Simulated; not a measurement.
# Al2Se4Zn, r2SCAN: a self-consistent calculation at fixed positions

Program: an electronic-structure code (development build), plane waves with its own PAW datasets. The cell is a known structure type with other elements put in, then strained and with its atoms displaced. It was generated, and needn't be a real material.

## Input

Lengths are in Å, energies in eV and positions fractional. Keys for the starting density, mixing and convergence are left out.

```yaml
crystal:
  lattice:
    - [0.004377, 5.459086, 0.031783]
    - [5.438912, 0.004377, -0.010685]
    - [2.73242, 2.699679, -5.458423]
  atoms:
    - { symbol: Al, position: [0.742217, 0.280953, 0.496624] }
    - { symbol: Se, position: [0.328007, 0.394032, 0.733256] }
    - { symbol: Se, position: [0.60739, 0.083367, 0.27026] }
    - { symbol: Se, position: [0.841924, 0.875604, 0.768573] }
    - { symbol: Se, position: [0.144511, 0.65533, 0.24164] }
    - { symbol: Zn, position: [0.984459, 0.971331, 0.020029] }
    - { symbol: Al, position: [0.527602, 0.484797, 0.973344] }
kpoints:
  mp_grid: { grid: [4, 4, 4], shift: [0.5, 0.5, 0.0] }
magnetization:
  spin_polarized: false
scf:
  occupations: { method: gaussian, width: 0.0577 }
  lower_state_search: "off"
hamiltonian:
  pseudopotentials: { kind: paw }
  xc: r2scan
basis:
  ecutwfc: 500
```

## Result

- Free energy: -26324.9756 eV per cell, -3760.7108 eV per atom (its zero depends on the PAW datasets)
- Energy extrapolated to zero smearing: -26324.9756 eV per cell
- Valence electrons: 82
- k-points at the start of the run: 32
- Spin: not polarised

Electrons near each atom are the smooth valence density's integral over a sphere (radii in Å: Al 1.40, Se 1.40, Zn 1.40). The spheres may overlap, only waves up to 11 Å⁻¹ are summed, and the values aren't ionic charges.

| Atom | Electrons |
|---|---|
| Al 1 | 2.10 |
| Se 2 | 15.17 |
| Se 3 | 15.19 |
| Se 4 | 15.31 |
| Se 5 | 15.23 |
| Zn 6 | 11.73 |
| Al 7 | 2.18 |

Long-wave Fourier components of the smooth valence density, as the integral over the cell of the density times exp(-iG·r), in electrons:

| h k l | d, Å | Re | Im |
|---|---|---|---|
| 0 0 1 | 5.469 | 9.51 | -1.13 |
| 1 0 0 | 4.907 | 7.41 | -0.20 |
| 0 1 1 | 4.878 | 12.7 | -0.06 |
| 0 1 0 | 4.862 | 11.5 | 5.99 |
| 1 0 1 | 4.862 | 10.5 | 2.40 |
| 1 1 1 | 3.856 | 8.96 | -3.14 |
| 1 -1 0 | 3.850 | 8.14 | 7.39 |
| 1 -1 -1 | 3.164 | 16.7 | -43.8 |
| 1 1 0 | 3.159 | 4.51 | 45.8 |
| 1 1 2 | 3.143 | 12.6 | -43.7 |
| 1 -1 1 | 3.132 | 4.56 | 41.4 |
| 1 0 -1 | 3.048 | 11.9 | -0.01 |
| 0 1 2 | 3.034 | 4.86 | 0.89 |
| 0 1 -1 | 3.023 | 5.41 | 9.79 |

This state isn't known to be the ground state.
